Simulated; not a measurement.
# Sr2H2Br2, a composed functional: a self-consistent calculation at fixed positions

Program: an electronic-structure code (development build), plane waves with its own PAW datasets. The cell is strained, with displaced atoms. It was generated, and needn't be a real material.

## Input

Lengths are in Å, energies in eV and positions fractional. Keys for the starting density, mixing and convergence are left out.

```yaml
crystal:
  lattice:
    - [4.224549, -0.017238, -0.01816]
    - [-0.017238, 4.181588, 0.014371]
    - [-0.031121, 0.024628, 7.16694]
  atoms:
    - { symbol: Sr, position: [0.011438, 0.473704, 0.181874] }
    - { symbol: Sr, position: [0.546495, 0.00319, 0.861969] }
    - { symbol: H, position: [0.902493, 0.972155, 0.983101] }
    - { symbol: H, position: [0.493946, 0.514157, 0.996605] }
    - { symbol: Br, position: [0.940595, 0.440195, 0.719839] }
    - { symbol: Br, position: [0.460372, 0.970025, 0.327691] }
kpoints:
  mp_grid: { grid: [4, 4, 3], shift: [0.5, 0.5, 0.5] }
magnetization:
  spin_polarized: false
scf:
  occupations: { method: fermi_dirac }
  lower_state_search: "off"
hamiltonian:
  pseudopotentials: { kind: paw }
  xc: { exchange: r2scan, correlation: pbe }
basis:
  ecutwfc: 500
```

## Result

- Free energy: -12734.1996 eV per cell, -2122.3666 eV per atom (its zero depends on the PAW datasets)
- Energy extrapolated to zero smearing: -12734.1996 eV per cell
- Valence electrons: 36
- k-points at the start of the run: 24
- Spin: not polarised

Electrons near each atom are the smooth valence density's integral over a sphere (radii in Å: Sr 1.40, H 0.66, Br 1.40). The spheres may overlap, only waves up to 11 Å⁻¹ are summed, and the values aren't ionic charges.

| Atom | Electrons |
|---|---|
| Sr 1 | 8.01 |
| Sr 2 | 8.29 |
| H 3 | 0.77 |
| H 4 | 0.70 |
| Br 5 | 6.24 |
| Br 6 | 6.20 |

Long-wave Fourier components of the smooth valence density, as the integral over the cell of the density times exp(-iG·r), in electrons:

| h k l | d, Å | Re | Im |
|---|---|---|---|
| 0 0 1 | 7.167 | 7.00 | -0.43 |
| 1 0 0 | 4.224 | -0.13 | 2.44 |
| 0 1 0 | 4.181 | 0.35 | -1.74 |
| 1 0 -1 | 3.653 | 3.71 | 3.82 |
| 1 0 1 | 3.626 | -4.19 | -0.68 |
| 0 1 1 | 3.622 | 1.56 | 2.19 |
| 0 1 -1 | 3.601 | -1.06 | -2.72 |
| 0 0 2 | 3.583 | -8.37 | 3.23 |
| 1 -1 0 | 2.984 | -13.0 | 2.56 |
| 1 1 0 | 2.960 | -12.0 | -1.62 |
| 1 -1 -1 | 2.765 | -1.08 | 1.22 |
| 1 0 -2 | 2.744 | -2.32 | 9.70 |
| 1 -1 1 | 2.744 | -1.28 | 2.01 |
| 1 1 -1 | 2.737 | -0.93 | 0.96 |

This state isn't known to be the ground state.
